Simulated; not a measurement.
# As4O6KF3, PBE: a self-consistent calculation at fixed positions

Program: an electronic-structure code (development build), plane waves with its own PAW datasets. The cell is a known structure type with other elements put in, then strained and with its atoms displaced. It was generated, and needn't be a real material.

## Input

Lengths are in Å, energies in eV and positions fractional. Keys for the starting density, mixing and convergence are left out.

```yaml
crystal:
  lattice:
    - [5.281942, -0.031124, -0.003521]
    - [-2.667925, 4.599957, 0.016887]
    - [-0.006399, 0.031747, 9.62673]
  atoms:
    - { symbol: As, position: [0.318042, 0.660753, 0.267811] }
    - { symbol: As, position: [0.657255, 0.32591, 0.263124] }
    - { symbol: As, position: [0.33708, 0.661208, 0.72843] }
    - { symbol: As, position: [0.67098, 0.343206, 0.737747] }
    - { symbol: O, position: [0.994144, 0.498585, 0.172326] }
    - { symbol: O, position: [0.494877, 0.998735, 0.170724] }
    - { symbol: O, position: [0.490366, 0.490917, 0.168306] }
    - { symbol: O, position: [0.509931, 0.013061, 0.823443] }
    - { symbol: O, position: [0.992076, 0.494944, 0.839924] }
    - { symbol: O, position: [0.506685, 0.494273, 0.832098] }
    - { symbol: K, position: [0.999246, 0.993505, 0.994351] }
    - { symbol: F, position: [0.008317, 0.992577, 0.490115] }
    - { symbol: F, position: [0.998797, 0.988827, 0.379321] }
    - { symbol: F, position: [0.999841, 0.994719, 0.631389] }
kpoints:
  mp_grid: { grid: [4, 4, 2], shift: [0.0, 0.0, 0.0] }
magnetization:
  spin_polarized: false
scf:
  occupations: { method: fermi_dirac }
  lower_state_search: "off"
hamiltonian:
  pseudopotentials: { kind: paw }
  xc: pbe
basis:
  ecutwfc: 420
```

## Result

- Free energy: -26773.4121 eV per cell, -1912.3866 eV per atom (its zero depends on the PAW datasets)
- Energy extrapolated to zero smearing: -26773.4095 eV per cell
- Valence electrons: 126
- k-points at the start of the run: 20
- Spin: not polarised

Electrons near each atom are the smooth valence density's integral over a sphere (radii in Å: As 1.40, O 0.95, K 1.40, F 0.96). The spheres may overlap, only waves up to 11 Å⁻¹ are summed, and the values aren't ionic charges.

| Atom | Electrons |
|---|---|
| As 1 | 15.11 |
| As 2 | 15.39 |
| As 3 | 14.57 |
| As 4 | 15.67 |
| O 5 | 5.86 |
| O 6 | 5.82 |
| O 7 | 5.78 |
| O 8 | 5.82 |
| O 9 | 5.76 |
| O 10 | 5.83 |
| K 11 | 7.79 |
| F 12 | 8.33 |
| F 13 | 7.93 |
| F 14 | 6.96 |

Long-wave Fourier components of the smooth valence density, as its integral over the cell times exp(-iG·r), in electrons:

| h k l | d, Å | Re | Im |
|---|---|---|---|
| 0 0 1 | 9.627 | 3.17 | 0.26 |
| 0 0 2 | 4.813 | -52.3 | 0.82 |
| 1 -1 0 | 4.600 | -8.96 | -2.73 |
| 0 1 0 | 4.584 | -10.3 | -0.30 |
| 1 0 0 | 4.553 | -8.89 | -0.24 |
| 1 -1 -1 | 4.158 | -10.3 | -2.26 |
| 0 1 1 | 4.149 | -11.2 | -2.21 |
| 1 -1 1 | 4.143 | -11.0 | 1.36 |
| 0 1 -1 | 4.128 | -11.1 | -1.33 |
| 1 0 1 | 4.120 | -12.6 | 1.18 |
| 1 0 -1 | 4.113 | -8.27 | 1.68 |
| 1 -1 -2 | 3.333 | 34.8 | -0.21 |
| 0 1 2 | 3.330 | 36.7 | 2.27 |
| 1 -1 2 | 3.318 | 36.9 | 0.85 |

This state isn't known to be the ground state.
